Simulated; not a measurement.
# ZrNa2Cl6, r2SCAN: a self-consistent calculation at fixed positions

Program: an electronic-structure code (development build), plane waves with its own PAW datasets. The cell is a known structure type with other elements put in, then strained and with its atoms displaced. It was generated, and needn't be a real material.

## Input

Lengths are in Å, energies in eV and positions fractional. Keys for the starting density, mixing and convergence are left out.

```yaml
crystal:
  lattice:
    - [-0.033616, 5.025669, 4.817974]
    - [4.852605, -0.073749, 4.858107]
    - [4.828425, 5.041621, -0.049569]
  atoms:
    - { symbol: Zr, position: [0.99376, 0.01825, 0.000366] }
    - { symbol: Na, position: [0.260432, 0.256303, 0.228243] }
    - { symbol: Na, position: [0.74179, 0.758655, 0.759286] }
    - { symbol: Cl, position: [0.708279, 0.29708, 0.251583] }
    - { symbol: Cl, position: [0.251722, 0.733483, 0.217011] }
    - { symbol: Cl, position: [0.225574, 0.804552, 0.722057] }
    - { symbol: Cl, position: [0.756617, 0.25482, 0.773297] }
    - { symbol: Cl, position: [0.265618, 0.257105, 0.764417] }
    - { symbol: Cl, position: [0.751903, 0.763749, 0.269473] }
kpoints:
  mp_grid: { grid: [3, 3, 3], shift: [0.0, 0.5, 0.5] }
magnetization:
  spin_polarized: false
scf:
  occupations: { method: fermi_dirac }
  lower_state_search: "off"
hamiltonian:
  pseudopotentials: { kind: paw }
  xc: r2scan
basis:
  ecutwfc: 500
```

## Result

- Free energy: -13691.2252 eV per cell, -1521.2472 eV per atom (its zero depends on the PAW datasets)
- Energy extrapolated to zero smearing: -13691.2252 eV per cell
- Valence electrons: 72
- k-points at the start of the run: 14
- Spin: not polarised

Electrons near each atom are the smooth valence density's integral over a sphere (radii in Å: Zr 1.40, Na 1.40, Cl 1.28). The spheres may overlap, only waves up to 11 Å⁻¹ are summed, and the values aren't ionic charges.

| Atom | Electrons |
|---|---|
| Zr 1 | 10.04 |
| Na 2 | 8.05 |
| Na 3 | 8.04 |
| Cl 4 | 6.23 |
| Cl 5 | 6.28 |
| Cl 6 | 6.28 |
| Cl 7 | 6.30 |
| Cl 8 | 6.25 |
| Cl 9 | 6.27 |

Long-wave Fourier components of the smooth valence density, as its integral over the cell times exp(-iG·r), in electrons:

| h k l | d, Å | Re | Im |
|---|---|---|---|
| 0 1 0 | 5.741 | 9.09 | -1.23 |
| 0 0 1 | 5.705 | 11.7 | 0.00 |
| 1 0 0 | 5.681 | 7.40 | 0.27 |
| 1 1 1 | 5.630 | 11.3 | -0.60 |
| 1 0 1 | 5.070 | 4.26 | 1.20 |
| 1 1 0 | 4.862 | 4.27 | 0.40 |
| 0 1 1 | 4.857 | 4.10 | 0.53 |
| 0 1 -1 | 3.541 | 11.3 | -5.74 |
| 1 -1 0 | 3.528 | 13.1 | -2.12 |
| 1 1 2 | 3.487 | 12.4 | -3.99 |
| 2 1 1 | 3.478 | 12.6 | 3.21 |
| 1 0 -1 | 3.440 | 11.9 | -2.32 |
| 1 2 1 | 3.433 | 12.3 | 3.79 |
| 1 -1 1 | 3.058 | 6.03 | 1.24 |

This state isn't known to be the ground state.
